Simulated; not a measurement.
# Ca2H2Br2, r2SCAN: a self-consistent calculation at fixed positions

Program: an electronic-structure code (development build), plane waves with its own PAW datasets. The cell is strained, with displaced atoms. It was generated, and needn't be a real material.

## Input

Lengths are in Å, energies in eV and positions fractional. Keys for the starting density, mixing and convergence are left out.

```yaml
crystal:
  lattice:
    - [3.850794, -0.039151, 0.033699]
    - [-0.039151, 3.820645, -0.01518]
    - [0.069101, -0.031127, 7.898317]
  atoms:
    - { symbol: Ca, position: [0.977518, 0.558467, 0.153091] }
    - { symbol: Ca, position: [0.476836, 0.012507, 0.851916] }
    - { symbol: H, position: [0.014205, 0.05154, 0.000669] }
    - { symbol: H, position: [0.499128, 0.518078, 0.973935] }
    - { symbol: Br, position: [0.009642, 0.509103, 0.687718] }
    - { symbol: Br, position: [0.509223, 0.993308, 0.334736] }
kpoints:
  mp_grid: { grid: [5, 5, 3], shift: [0.0, 0.0, 0.5] }
magnetization:
  spin_polarized: false
scf:
  occupations: { method: fermi_dirac }
  lower_state_search: "off"
hamiltonian:
  pseudopotentials: { kind: paw }
  xc: r2scan
basis:
  ecutwfc: 500
```

## Result

- Free energy: -9269.8221 eV per cell, -1544.9703 eV per atom (its zero depends on the PAW datasets)
- Energy extrapolated to zero smearing: -9269.8221 eV per cell
- Valence electrons: 36
- k-points at the start of the run: 38
- Spin: not polarised

Electrons near each atom are the smooth valence density's integral over a sphere (radii in Å: Ca 1.40, H 0.66, Br 1.40). The spheres may overlap, only waves up to 11 Å⁻¹ are summed, and the values aren't ionic charges.

| Atom | Electrons |
|---|---|
| Ca 1 | 8.41 |
| Ca 2 | 8.49 |
| H 3 | 0.70 |
| H 4 | 0.70 |
| Br 5 | 6.16 |
| Br 6 | 6.15 |

Long-wave Fourier components of the smooth valence density, as its integral over the cell times exp(-iG·r), in electrons:

| h k l | d, Å | Re | Im |
|---|---|---|---|
| 0 0 1 | 7.897 | 6.85 | 0.42 |
| 0 0 2 | 3.949 | -7.50 | 1.16 |
| 1 0 0 | 3.850 | -0.01 | -0.13 |
| 0 1 0 | 3.820 | 0.39 | 2.11 |
| 1 0 1 | 3.484 | 2.17 | -3.71 |
| 0 1 -1 | 3.449 | -2.25 | -2.37 |
| 1 0 -1 | 3.437 | -1.56 | 3.44 |
| 0 1 1 | 3.429 | 2.07 | 3.68 |
| 1 0 2 | 2.781 | 0.38 | -14.1 |
| 0 1 -2 | 2.756 | -1.41 | -14.0 |
| 1 -1 0 | 2.740 | -12.7 | -3.14 |
| 0 1 2 | 2.735 | 2.81 | 12.1 |
| 1 0 -2 | 2.733 | -1.97 | 13.7 |
| 1 1 0 | 2.684 | -13.0 | 0.71 |

This state isn't known to be the ground state.
